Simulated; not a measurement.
# Si4Ce2Mn2, PBE: a self-consistent calculation at fixed positions

Program: an electronic-structure code (development build), plane waves with its own PAW datasets. The cell is strained, with displaced atoms. It was generated, and needn't be a real material.

## Input

Lengths are in Å, energies in eV and positions fractional. Keys for the starting density, mixing and convergence are left out.

```yaml
crystal:
  lattice:
    - [4.187936, 0.07863, 0.077524]
    - [1.926405, -8.716347, 0.094582]
    - [-0.076075, 0.025704, -3.970046]
  atoms:
    - { symbol: Si, position: [0.427801, 0.059479, 0.785256] }
    - { symbol: Si, position: [0.51738, 0.937791, 0.284327] }
    - { symbol: Ce, position: [0.089931, 0.810414, 0.697048] }
    - { symbol: Ce, position: [0.925632, 0.201942, 0.238286] }
    - { symbol: Si, position: [0.321274, 0.334762, 0.732197] }
    - { symbol: Si, position: [0.688632, 0.639939, 0.258496] }
    - { symbol: Mn, position: [0.748133, 0.510918, 0.726394] }
    - { symbol: Mn, position: [0.242567, 0.495849, 0.239089] }
kpoints:
  mp_grid: { grid: [5, 2, 5], shift: [0.5, 0.5, 0.0] }
magnetization:
  spin_polarized: false
scf:
  occupations: { method: fermi_dirac }
  lower_state_search: "off"
hamiltonian:
  pseudopotentials: { kind: paw }
  xc: pbe
basis:
  ecutwfc: 420
```

## Result

- Free energy: -23495.3493 eV per cell, -2936.9187 eV per atom (its zero depends on the PAW datasets)
- Energy extrapolated to zero smearing: -23495.0821 eV per cell
- Valence electrons: 70
- k-points at the start of the run: 25
- Spin: not polarised

Electrons near each atom are the smooth valence density's integral over a sphere (radii in Å: Si 1.40, Ce 1.40, Mn 1.40). The spheres may overlap, only waves up to 11 Å⁻¹ are summed, and the values aren't ionic charges.

| Atom | Electrons |
|---|---|
| Si 1 | 3.78 |
| Si 2 | 3.71 |
| Ce 3 | 9.39 |
| Ce 4 | 9.39 |
| Si 5 | 3.58 |
| Si 6 | 3.74 |
| Mn 7 | 14.67 |
| Mn 8 | 14.61 |

Long-wave Fourier components of the smooth valence density, as its integral over the cell times exp(-iG·r), in electrons:

| h k l | d, Å | Re | Im |
|---|---|---|---|
| 0 1 0 | 8.750 | -19.1 | 0.07 |
| 0 2 0 | 4.375 | 15.2 | -0.36 |
| 1 0 0 | 4.104 | 6.99 | -1.23 |
| 1 1 0 | 4.034 | 2.70 | -1.79 |
| 0 0 1 | 3.968 | -3.03 | -0.48 |
| 0 1 -1 | 3.633 | 8.67 | -3.32 |
| 0 1 1 | 3.595 | -7.64 | -1.92 |
| 1 -1 0 | 3.463 | -0.61 | -0.70 |
| 1 2 0 | 3.340 | -1.01 | 0.37 |
| 0 2 -1 | 2.960 | 3.97 | -1.45 |
| 0 2 1 | 2.919 | -3.75 | -1.16 |
| 0 3 0 | 2.917 | -24.7 | 2.71 |
| 1 0 -1 | 2.902 | 13.1 | -0.44 |
| 1 1 -1 | 2.887 | -13.8 | 0.82 |

This state isn't known to be the ground state.
